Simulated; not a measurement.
# BaMg4Si3, r2SCAN: a self-consistent calculation at fixed positions

Program: an electronic-structure code (development build), plane waves with its own PAW datasets. The cell matches entry 4322259 of the Crystallography Open Database, at 0.989 times its volume per atom.

## Input

Lengths are in Å, energies in eV and positions fractional. Keys for the starting density, mixing and convergence are left out.

```yaml
crystal:
  lattice:
    - [4.59516002, 0.0, 0.0]
    - [0.0, 4.59516002, 0.0]
    - [0.0, 0.0, 8.58447438]
  atoms:
    - { symbol: Ba, position: [0.0, 0.0, 0.0] }
    - { symbol: Mg, position: [0.0, 0.5, 0.3176] }
    - { symbol: Mg, position: [0.5, 0.0, 0.3176] }
    - { symbol: Mg, position: [0.0, 0.5, 0.6824] }
    - { symbol: Mg, position: [0.5, 0.0, 0.6824] }
    - { symbol: Si, position: [0.0, 0.0, 0.5] }
    - { symbol: Si, position: [0.5, 0.5, 0.1427] }
    - { symbol: Si, position: [0.5, 0.5, 0.8573] }
kpoints:
  mp_grid: { grid: [4, 4, 2], shift: [0.5, 0.5, 0.5] }
magnetization:
  spin_polarized: false
scf:
  occupations: { method: fermi_dirac }
hamiltonian:
  pseudopotentials: { kind: paw }
  xc: r2scan
basis:
  ecutwfc: 500
```

## Result

- Free energy: -15590.0839 eV per cell, -1948.7605 eV per atom (its zero depends on the PAW datasets)
- Energy extrapolated to zero smearing: -15590.0799 eV per cell
- Valence electrons: 62
- k-points at the start of the run: 3
- Spin: not polarised

Electrons near each atom are the smooth valence density's integral over a sphere (radii in Å: Ba 1.40, Mg 1.40, Si 1.40). The spheres may overlap, only waves up to 11 Å⁻¹ are summed, and the values aren't ionic charges.

| Atom | Electrons |
|---|---|
| Ba 1 | 7.40 |
| Mg 2 | 8.96 |
| Mg 3 | 8.96 |
| Mg 4 | 8.96 |
| Mg 5 | 8.96 |
| Si 6 | 3.32 |
| Si 7 | 3.33 |
| Si 8 | 3.33 |

Long-wave Fourier components of the smooth valence density, as its integral over the cell times exp(-iG·r), in electrons:

| h k l | d, Å | Re | Im |
|---|---|---|---|
| 0 0 1 | 8.585 | -6.06 | 0.00 |
| 0 1 0 | 4.595 | 3.58 | 0.00 |
| 1 0 0 | 4.595 | 3.58 | 0.00 |
| 0 0 2 | 4.292 | -14.8 | 0.00 |
| 0 1 1 | 4.051 | 0.53 | 0.00 |
| 0 1 -1 | 4.051 | 0.53 | 0.00 |
| 1 0 1 | 4.051 | 0.53 | 0.00 |
| 1 0 -1 | 4.051 | 0.53 | 0.00 |
| 1 1 0 | 3.249 | -21.4 | 0.00 |
| 1 -1 0 | 3.249 | -21.4 | 0.00 |
| 0 1 2 | 3.137 | 5.67 | 0.00 |
| 0 1 -2 | 3.137 | 5.67 | 0.00 |
| 1 0 2 | 3.137 | 5.67 | 0.00 |
| 1 0 -2 | 3.137 | 5.67 | 0.00 |

This state isn't known to be the ground state.
